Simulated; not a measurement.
# Y6FeIn2, ωPBEh: a self-consistent calculation at fixed positions

Program: an electronic-structure code (development build), plane waves with its own PAW datasets. The cell is a known structure type with other elements put in, then strained and with its atoms displaced. It was generated, and needn't be a real material.

## Input

Lengths are in Å, energies in eV and positions fractional. Keys for the starting density, mixing and convergence are left out.

```yaml
crystal:
  lattice:
    - [8.158883, 0.042302, -0.013689]
    - [-4.042807, 6.965938, 0.025434]
    - [-0.007036, 0.011033, 4.19109]
  atoms:
    - { symbol: "Y", position: [0.221129, 0.999337, 0.987716] }
    - { symbol: "Y", position: [0.702615, 0.719961, 0.901326] }
    - { symbol: "Y", position: [0.000653, 0.237077, 0.922033] }
    - { symbol: "Y", position: [0.563255, 0.972708, 0.544266] }
    - { symbol: "Y", position: [0.348451, 0.359796, 0.510854] }
    - { symbol: "Y", position: [0.006271, 0.611818, 0.526329] }
    - { symbol: Fe, position: [0.98387, 0.949049, 0.537727] }
    - { symbol: In, position: [0.357344, 0.66776, 0.923515] }
    - { symbol: In, position: [0.691224, 0.328733, 0.972218] }
kpoints:
  mp_grid: { grid: [2, 2, 3], shift: [0, 0, 0] }
magnetization:
  spin_polarized: false
scf:
  occupations: { method: fermi_dirac, width: 0.0895 }
hamiltonian:
  pseudopotentials: { kind: paw }
  xc: wpbeh
basis:
  ecutwfc: 420
```

## Result

The hybrid ran on the mesh above. Its free energy and density were then corrected to a 3×3×4 mesh, by adding the change that a PBE run showed between the two meshes.

- Free energy: -38775.4786 eV per cell, -4308.3865 eV per atom (its zero depends on the PAW datasets)
- Valence electrons: 108
- k-points at the start of the run: 8
- Spin: not polarised

Electrons near each atom are the smooth valence density's integral over a sphere (radii in Å: Y 1.40, Fe 1.40, In 1.40). The spheres may overlap, only waves up to 11 Å⁻¹ are summed, and the values aren't ionic charges.

| Atom | Electrons |
|---|---|
| Y 1 | 8.98 |
| Y 2 | 9.02 |
| Y 3 | 8.92 |
| Y 4 | 8.87 |
| Y 5 | 8.87 |
| Y 6 | 8.83 |
| Fe 7 | 15.74 |
| In 8 | 11.85 |
| In 9 | 11.61 |

Long-wave Fourier components of the smooth valence density, as its integral over the cell times exp(-iG·r), in electrons:

| h k l | d, Å | Re | Im |
|---|---|---|---|
| 1 0 0 | 7.078 | 7.13 | -1.38 |
| 1 -1 0 | 7.014 | 8.69 | -0.23 |
| 0 1 0 | 6.987 | 7.50 | 4.95 |
| 0 0 1 | 4.191 | 3.32 | 21.2 |
| 2 -1 0 | 4.079 | 17.3 | -12.5 |
| 1 1 0 | 4.063 | 12.8 | -1.40 |
| 1 -2 0 | 4.027 | 15.3 | -6.29 |
| 1 0 -1 | 3.607 | -10.3 | 1.34 |
| 1 -1 -1 | 3.607 | -4.95 | 0.75 |
| 1 0 1 | 3.606 | -13.9 | 3.60 |
| 0 1 1 | 3.603 | -15.6 | -4.53 |
| 1 -1 1 | 3.589 | -15.2 | 5.96 |
| 0 1 -1 | 3.586 | -6.67 | -6.25 |
| 2 0 0 | 3.539 | 7.70 | 0.35 |

This state isn't known to be the ground state.
